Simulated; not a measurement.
# La2Se2, a composed functional: a self-consistent calculation at fixed positions

Program: an electronic-structure code (development build), plane waves with its own PAW datasets. The cell is a known structure type with other elements put in, at an estimated volume. It was generated, and needn't be a real material.

## Input

Lengths are in Å, energies in eV and positions fractional. Keys for the starting density, mixing and convergence are left out.

```yaml
crystal:
  lattice:
    - [0.0, 0.0, 5.138272]
    - [3.433371, -4.721377, 2.569136]
    - [3.433371, 4.721377, -2.569136]
  atoms:
    - { symbol: La, position: [0.7187, 0.7813, 0.2187] }
    - { symbol: La, position: [0.2813, 0.2187, 0.7813] }
    - { symbol: Se, position: [0.0, 0.1505, 0.1505] }
    - { symbol: Se, position: [0.0, 0.8495, 0.8495] }
kpoints:
  mp_grid: { grid: [3, 2, 2], shift: [0, 0, 0] }
magnetization:
  spin_polarized: false
scf:
  occupations: { method: methfessel_paxton, width: 0.0104 }
hamiltonian:
  pseudopotentials: { kind: paw }
  xc: { exchange: pbesol, correlation: pbesol, exx: { coeff: 0.156 } }
basis:
  ecutwfc: 420
```

## Result

The hybrid ran on the mesh above. Its free energy and density were then corrected to a 4×3×3 mesh, by adding the change that a PBEsol run showed between the two meshes.

- Free energy: -23224.2500 eV per cell, -5806.0625 eV per atom (its zero depends on the PAW datasets)
- Valence electrons: 54
- k-points at the start of the run: 6
- Spin: not polarised

Electrons near each atom are the smooth valence density's integral over a sphere (radii in Å: La 1.40, Se 1.40). The spheres may overlap, only waves up to 11 Å⁻¹ are summed, and the values aren't ionic charges.

| Atom | Electrons |
|---|---|
| La 1 | 8.01 |
| La 2 | 8.01 |
| Se 3 | 15.28 |
| Se 4 | 15.28 |

Long-wave Fourier components of the smooth valence density, as its integral over the cell times exp(-iG·r), in electrons:

| h k l | d, Å | Re | Im |
|---|---|---|---|
| 0 0 1 | 5.554 | 19.4 | 0.00 |
| 0 1 0 | 5.554 | 19.4 | 0.00 |
| 0 1 -1 | 4.721 | 14.4 | 0.00 |
| 1 0 0 | 4.513 | 23.8 | 0.00 |
| 1 1 -1 | 4.513 | 23.8 | 0.00 |
| 1 0 -1 | 4.114 | 3.15 | 0.00 |
| 1 1 0 | 4.114 | 3.15 | 0.00 |
| 0 1 1 | 3.433 | 2.09 | 0.00 |
| 1 0 1 | 3.102 | 20.6 | 0.00 |
| 1 1 -2 | 3.102 | 20.5 | 0.00 |
| 1 2 -1 | 3.102 | 20.5 | 0.00 |
| 1 -1 0 | 3.102 | 20.6 | 0.00 |
| 0 1 -2 | 2.861 | 8.17 | 0.00 |
| 0 2 -1 | 2.861 | 8.17 | 0.00 |

This state isn't known to be the ground state.
